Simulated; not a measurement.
# HgNa2O2, a composed functional: a self-consistent calculation at fixed positions

Program: an electronic-structure code (development build), plane waves with its own PAW datasets. The cell is a crystal's, with a point defect. It was generated, and needn't be a real material.

## Input

Lengths are in Å, energies in eV and positions fractional. Keys for the starting density, mixing and convergence are left out.

```yaml
crystal:
  lattice:
    - [0.017491, 3.334493, -0.142943]
    - [3.553967, 0.017491, 0.06815]
    - [1.652943, 1.954506, -6.564082]
  atoms:
    - { symbol: Hg, position: [0.336216, 0.320525, 0.325993] }
    - { symbol: Na, position: [0.667512, 0.665446, 0.657392] }
    - { symbol: O, position: [0.158106, 0.142319, 0.701856] }
    - { symbol: O, position: [0.835425, 0.833543, 0.28441] }
    - { symbol: Na, position: [0.013806, 0.987273, 0.012177] }
kpoints:
  mp_grid: { grid: [6, 5, 3], shift: [0.5, 0.5, 0.5] }
magnetization:
  spin_polarized: false
scf:
  occupations: { method: gaussian, width: 0.0595 }
  lower_state_search: "off"
hamiltonian:
  pseudopotentials: { kind: paw }
  xc: { exchange: pbe, correlation: lda }
basis:
  ecutwfc: 420
```

## Result

- Free energy: -18052.7287 eV per cell, -3610.5457 eV per atom (its zero depends on the PAW datasets)
- Energy extrapolated to zero smearing: -18052.7253 eV per cell
- Valence electrons: 50
- k-points at the start of the run: 45
- Spin: not polarised

Electrons near each atom are the smooth valence density's integral over a sphere (radii in Å: Hg 1.40, Na 1.40, O 0.95). The spheres may overlap, only waves up to 11 Å⁻¹ are summed, and the values aren't ionic charges.

| Atom | Electrons |
|---|---|
| Hg 1 | 18.47 |
| Na 2 | 8.39 |
| O 3 | 5.55 |
| O 4 | 5.60 |
| Na 5 | 9.22 |

Long-wave Fourier components of the smooth valence density, as the integral over the cell of the density times exp(-iG·r), in electrons:

| h k l | d, Å | Re | Im |
|---|---|---|---|
| 0 0 1 | 6.505 | -7.58 | -9.60 |
| 0 1 0 | 3.462 | 3.14 | -5.50 |
| 0 1 1 | 3.392 | 2.02 | 5.42 |
| 1 0 1 | 3.290 | 3.30 | 4.58 |
| 0 0 2 | 3.252 | -12.1 | 2.60 |
| 1 0 0 | 3.157 | 1.74 | -5.74 |
| 0 1 -1 | 2.804 | 16.6 | 0.73 |
| 1 0 2 | 2.755 | 16.8 | -0.64 |
| 0 1 2 | 2.695 | 16.5 | 1.15 |
| 1 0 -1 | 2.536 | 15.5 | -1.03 |
| 1 1 1 | 2.443 | 29.9 | 2.03 |
| 1 -1 0 | 2.412 | 29.6 | -2.51 |
| 1 -1 1 | 2.331 | -4.26 | -4.68 |
| 1 1 2 | 2.314 | -1.88 | -5.43 |

This state isn't known to be the ground state.
